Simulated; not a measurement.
# O6B2Ba6C2, r2SCAN: a self-consistent calculation at fixed positions

Program: an electronic-structure code (development build), plane waves with its own PAW datasets. The cell is a known structure type with other elements put in, then strained and with its atoms displaced. It was generated, and needn't be a real material.

## Input

Lengths are in Å, energies in eV and positions fractional. Keys for the starting density, mixing and convergence are left out.

```yaml
crystal:
  lattice:
    - [2.675806, 4.648269, -0.062731]
    - [-2.599746, 4.604355, -0.06197]
    - [-0.001868, -0.176732, 13.024191]
  atoms:
    - { symbol: O, position: [0.510986, 0.509112, 0.253325] }
    - { symbol: O, position: [0.483342, 0.040948, 0.753325] }
    - { symbol: O, position: [0.97432, 0.519344, 0.244031] }
    - { symbol: O, position: [0.4858, 0.464605, 0.750519] }
    - { symbol: O, position: [0.507821, 0.97294, 0.248932] }
    - { symbol: O, position: [0.048767, 0.481713, 0.752664] }
    - { symbol: B, position: [0.330572, 0.347192, 0.745697] }
    - { symbol: B, position: [0.653515, 0.674428, 0.252627] }
    - { symbol: Ba, position: [0.321304, 0.33798, 0.09372] }
    - { symbol: Ba, position: [0.65845, 0.672891, 0.601155] }
    - { symbol: Ba, position: [0.332594, 0.328965, 0.403976] }
    - { symbol: Ba, position: [0.674882, 0.67988, 0.905671] }
    - { symbol: Ba, position: [0.986365, 0.018036, 0.250995] }
    - { symbol: Ba, position: [0.003528, 0.006676, 0.751198] }
    - { symbol: C, position: [0.001601, 0.00531, 0.996337] }
    - { symbol: C, position: [0.99149, 0.002876, 0.500479] }
kpoints:
  mp_grid: { grid: [4, 4, 2], shift: [0.0, 0.5, 0.5] }
magnetization:
  spin_polarized: false
scf:
  occupations: { method: fermi_dirac }
  lower_state_search: "off"
hamiltonian:
  pseudopotentials: { kind: paw }
  xc: r2scan
basis:
  ecutwfc: 500
```

## Result

- Free energy: -40025.9687 eV per cell, -2501.6230 eV per atom (its zero depends on the PAW datasets)
- Energy extrapolated to zero smearing: -40025.8203 eV per cell
- Valence electrons: 110
- k-points at the start of the run: 16
- Spin: not polarised

Electrons near each atom are the smooth valence density's integral over a sphere (radii in Å: O 0.95, B 1.15, Ba 1.40, C 1.06). The spheres may overlap, only waves up to 11 Å⁻¹ are summed, and the values aren't ionic charges.

| Atom | Electrons |
|---|---|
| O 1 | 5.89 |
| O 2 | 5.92 |
| O 3 | 5.84 |
| O 4 | 6.04 |
| O 5 | 5.94 |
| O 6 | 6.00 |
| B 7 | 6.17 |
| B 8 | 4.85 |
| Ba 9 | 7.39 |
| Ba 10 | 7.39 |
| Ba 11 | 7.40 |
| Ba 12 | 7.38 |
| Ba 13 | 7.47 |
| Ba 14 | 7.47 |
| C 15 | 3.23 |
| C 16 | 3.22 |

Long-wave Fourier components of the smooth valence density, as its integral over the cell times exp(-iG·r), in electrons:

| h k l | d, Å | Re | Im |
|---|---|---|---|
| 0 0 1 | 13.021 | 0.58 | 0.39 |
| 0 0 2 | 6.510 | -36.2 | 0.39 |
| 1 1 0 | 4.625 | -6.67 | 1.63 |
| 1 0 0 | 4.615 | -5.64 | -1.02 |
| 0 1 0 | 4.550 | -5.18 | -1.96 |
| 1 1 -1 | 4.396 | -4.16 | 0.21 |
| 1 0 -1 | 4.369 | 4.46 | 0.20 |
| 0 0 3 | 4.340 | 0.10 | -0.01 |
| 1 0 1 | 4.332 | -2.59 | -0.32 |
| 1 1 1 | 4.321 | 1.62 | -0.16 |
| 0 1 -1 | 4.313 | 3.53 | 0.03 |
| 0 1 1 | 4.277 | -3.74 | 0.45 |
| 1 1 -2 | 3.819 | 4.89 | -1.27 |
| 1 0 -2 | 3.789 | 5.44 | 0.87 |

This state isn't known to be the ground state.
